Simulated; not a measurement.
# Na2N2F6, PBE: a self-consistent calculation at fixed positions

Program: an electronic-structure code (development build), plane waves with its own PAW datasets. The cell is a known structure type with other elements put in, at an estimated volume. It was generated, and needn't be a real material.

## Input

Lengths are in Å, energies in eV and positions fractional. Keys for the starting density, mixing and convergence are left out.

```yaml
crystal:
  lattice:
    - [3.100047, 0.0, 0.0]
    - [1.550024, -5.043033, 0.0]
    - [0.0, 0.0, -7.36915]
  atoms:
    - { symbol: Na, position: [0.7457, 0.5086, 0.75] }
    - { symbol: Na, position: [0.2543, 0.4914, 0.25] }
    - { symbol: "N", position: [0.0, 0.0, 0.0] }
    - { symbol: "N", position: [0.0, 0.0, 0.5] }
    - { symbol: F, position: [0.0842, 0.8316, 0.75] }
    - { symbol: F, position: [0.9158, 0.1684, 0.25] }
    - { symbol: F, position: [0.6278, 0.7444, 0.0563] }
    - { symbol: F, position: [0.3722, 0.2556, 0.5563] }
    - { symbol: F, position: [0.3722, 0.2556, 0.9437] }
    - { symbol: F, position: [0.6278, 0.7444, 0.4437] }
kpoints:
  mp_grid: { grid: [6, 4, 3], shift: [0.0, 0.5, 0.5] }
magnetization:
  spin_polarized: false
scf:
  occupations: { method: fermi_dirac }
  lower_state_search: "off"
hamiltonian:
  pseudopotentials: { kind: paw }
  xc: pbe
basis:
  ecutwfc: 420
```

## Result

- Free energy: -8577.9781 eV per cell, -857.7978 eV per atom (its zero depends on the PAW datasets)
- Energy extrapolated to zero smearing: -8577.8902 eV per cell
- Valence electrons: 70
- k-points at the start of the run: 24
- Spin: not polarised

Electrons near each atom are the smooth valence density's integral over a sphere (radii in Å: Na 1.40, N 1.02, F 0.96). The spheres may overlap, only waves up to 11 Å⁻¹ are summed, and the values aren't ionic charges.

| Atom | Electrons |
|---|---|
| Na 1 | 8.35 |
| Na 2 | 8.35 |
| N 3 | 3.94 |
| N 4 | 3.94 |
| F 5 | 6.55 |
| F 6 | 6.55 |
| F 7 | 6.54 |
| F 8 | 6.54 |
| F 9 | 6.54 |
| F 10 | 6.54 |

Long-wave Fourier components of the smooth valence density, as its integral over the cell times exp(-iG·r), in electrons:

| h k l | d, Å | Re | Im |
|---|---|---|---|
| 0 1 0 | 5.043 | -1.97 | 0.00 |
| 0 1 1 | 4.162 | -3.04 | 0.00 |
| 0 1 -1 | 4.162 | 3.04 | 0.00 |
| 0 0 2 | 3.685 | -1.30 | 0.00 |
| 0 1 2 | 2.975 | 13.2 | 0.00 |
| 0 1 -2 | 2.975 | 13.2 | 0.00 |
| 1 0 0 | 2.963 | -0.13 | 0.00 |
| 1 1 0 | 2.963 | -0.13 | 0.00 |
| 1 0 1 | 2.749 | -2.50 | 0.00 |
| 1 0 -1 | 2.749 | 2.50 | 0.00 |
| 1 1 1 | 2.749 | 2.50 | 0.00 |
| 1 1 -1 | 2.749 | -2.50 | 0.00 |
| 0 2 0 | 2.522 | -7.29 | 0.00 |
| 0 2 1 | 2.386 | -7.03 | 0.00 |

This state isn't known to be the ground state.
